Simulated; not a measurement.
# AuNOs3, LDA: a self-consistent calculation at fixed positions

Program: an electronic-structure code (development build), plane waves with its own PAW datasets. The cell is a known structure type with other elements put in, at an estimated volume. It was generated, and needn't be a real material.

## Input

Lengths are in Å, energies in eV and positions fractional. Keys for the starting density, mixing and convergence are left out.

```yaml
crystal:
  lattice:
    - [4.000481, 0.0, 0.0]
    - [0.0, 4.000481, 0.0]
    - [0.0, 0.0, 4.000481]
  atoms:
    - { symbol: Au, position: [0.0, 0.0, 0.0] }
    - { symbol: "N", position: [0.5, 0.5, 0.5] }
    - { symbol: Os, position: [0.0, 0.5, 0.5] }
    - { symbol: Os, position: [0.5, 0.0, 0.5] }
    - { symbol: Os, position: [0.5, 0.5, 0.0] }
kpoints:
  mp_grid: { grid: [5, 5, 5], shift: [0.5, 0.5, 0.5] }
magnetization:
  spin_polarized: false
scf:
  occupations: { method: fermi_dirac }
  lower_state_search: "off"
hamiltonian:
  pseudopotentials: { kind: paw }
  xc: lda
basis:
  ecutwfc: 420
```

## Result

- Free energy: -46590.5608 eV per cell, -9318.1122 eV per atom (its zero depends on the PAW datasets)
- Energy extrapolated to zero smearing: -46590.4612 eV per cell
- Valence electrons: 72
- k-points at the start of the run: 10
- Spin: not polarised

Electrons near each atom are the smooth valence density's integral over a sphere (radii in Å: Au 1.40, N 1.02, Os 1.40). The spheres may overlap, only waves up to 11 Å⁻¹ are summed, and the values aren't ionic charges.

| Atom | Electrons |
|---|---|
| Au 1 | 18.13 |
| N 2 | 5.51 |
| Os 3 | 15.26 |
| Os 4 | 15.26 |
| Os 5 | 15.26 |

Long-wave Fourier components of the smooth valence density, as its integral over the cell times exp(-iG·r), in electrons:

| h k l | d, Å | Re | Im |
|---|---|---|---|
| 0 0 1 | 4.000 | -0.97 | 0.00 |
| 0 1 0 | 4.000 | -0.97 | 0.00 |
| 1 0 0 | 4.000 | -0.97 | 0.00 |
| 0 1 1 | 2.829 | 5.57 | 0.00 |
| 0 1 -1 | 2.829 | 5.57 | 0.00 |
| 1 0 1 | 2.829 | 5.57 | 0.00 |
| 1 0 -1 | 2.829 | 5.57 | 0.00 |
| 1 1 0 | 2.829 | 5.57 | 0.00 |
| 1 -1 0 | 2.829 | 5.57 | 0.00 |
| 1 1 1 | 2.310 | 25.7 | 0.00 |
| 1 1 -1 | 2.310 | 25.7 | 0.00 |
| 1 -1 1 | 2.310 | 25.7 | 0.00 |
| 1 -1 -1 | 2.310 | 25.7 | 0.00 |
| 0 0 2 | 2.000 | 24.4 | 0.00 |

This state isn't known to be the ground state.
